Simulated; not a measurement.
# AgMgAs, PBE: a self-consistent calculation at fixed positions

Program: an electronic-structure code (development build), plane waves with its own PAW datasets. The cell is strained, with displaced atoms. It was generated, and needn't be a real material.

## Input

Lengths are in Å, energies in eV and positions fractional. Keys for the starting density, mixing and convergence are left out.

```yaml
crystal:
  lattice:
    - [0.016146, 3.223674, 3.203793]
    - [3.228023, 0.013439, 3.206499]
    - [3.208315, 3.206673, 0.033147]
  atoms:
    - { symbol: Ag, position: [0.257504, 0.241099, 0.254864] }
    - { symbol: Mg, position: [0.995915, 0.010947, 0.004086] }
    - { symbol: As, position: [0.483582, 0.512448, 0.499314] }
kpoints:
  mp_grid: { grid: [5, 5, 5], shift: [0.0, 0.5, 0.5] }
magnetization:
  spin_polarized: false
scf:
  occupations: { method: fermi_dirac, width: 0.0519 }
  lower_state_search: "off"
hamiltonian:
  pseudopotentials: { kind: paw }
  xc: pbe
basis:
  ecutwfc: 420
```

## Result

- Free energy: -14371.1208 eV per cell, -4790.3736 eV per atom (its zero depends on the PAW datasets)
- Energy extrapolated to zero smearing: -14371.1195 eV per cell
- Valence electrons: 44
- k-points at the start of the run: 63
- Spin: not polarised

Electrons near each atom are the smooth valence density's integral over a sphere (radii in Å: Ag 1.40, Mg 1.40, As 1.40). The spheres may overlap, only waves up to 11 Å⁻¹ are summed, and the values aren't ionic charges.

| Atom | Electrons |
|---|---|
| Ag 1 | 18.17 |
| Mg 2 | 8.81 |
| As 3 | 13.94 |

Long-wave Fourier components of the smooth valence density, as the integral over the cell of the density times exp(-iG·r), in electrons:

| h k l | d, Å | Re | Im |
|---|---|---|---|
| 1 1 1 | 3.722 | -3.43 | 13.5 |
| 0 1 0 | 3.701 | -2.88 | -14.0 |
| 1 0 0 | 3.697 | -4.32 | -15.3 |
| 0 0 1 | 3.671 | -4.12 | -14.5 |
| 0 1 1 | 3.210 | 4.44 | -1.79 |
| 1 0 1 | 3.208 | 4.48 | 2.16 |
| 1 1 0 | 3.188 | 4.48 | -0.17 |
| 1 2 1 | 2.275 | 23.9 | -0.91 |
| 2 1 1 | 2.272 | 23.8 | 0.10 |
| 1 -1 0 | 2.271 | 23.7 | 1.01 |
| 1 1 2 | 2.268 | 23.9 | -0.83 |
| 0 1 -1 | 2.251 | 23.7 | -0.08 |
| 1 0 -1 | 2.249 | 23.7 | 0.93 |
| 1 2 2 | 1.941 | -1.28 | -8.56 |

This state isn't known to be the ground state.
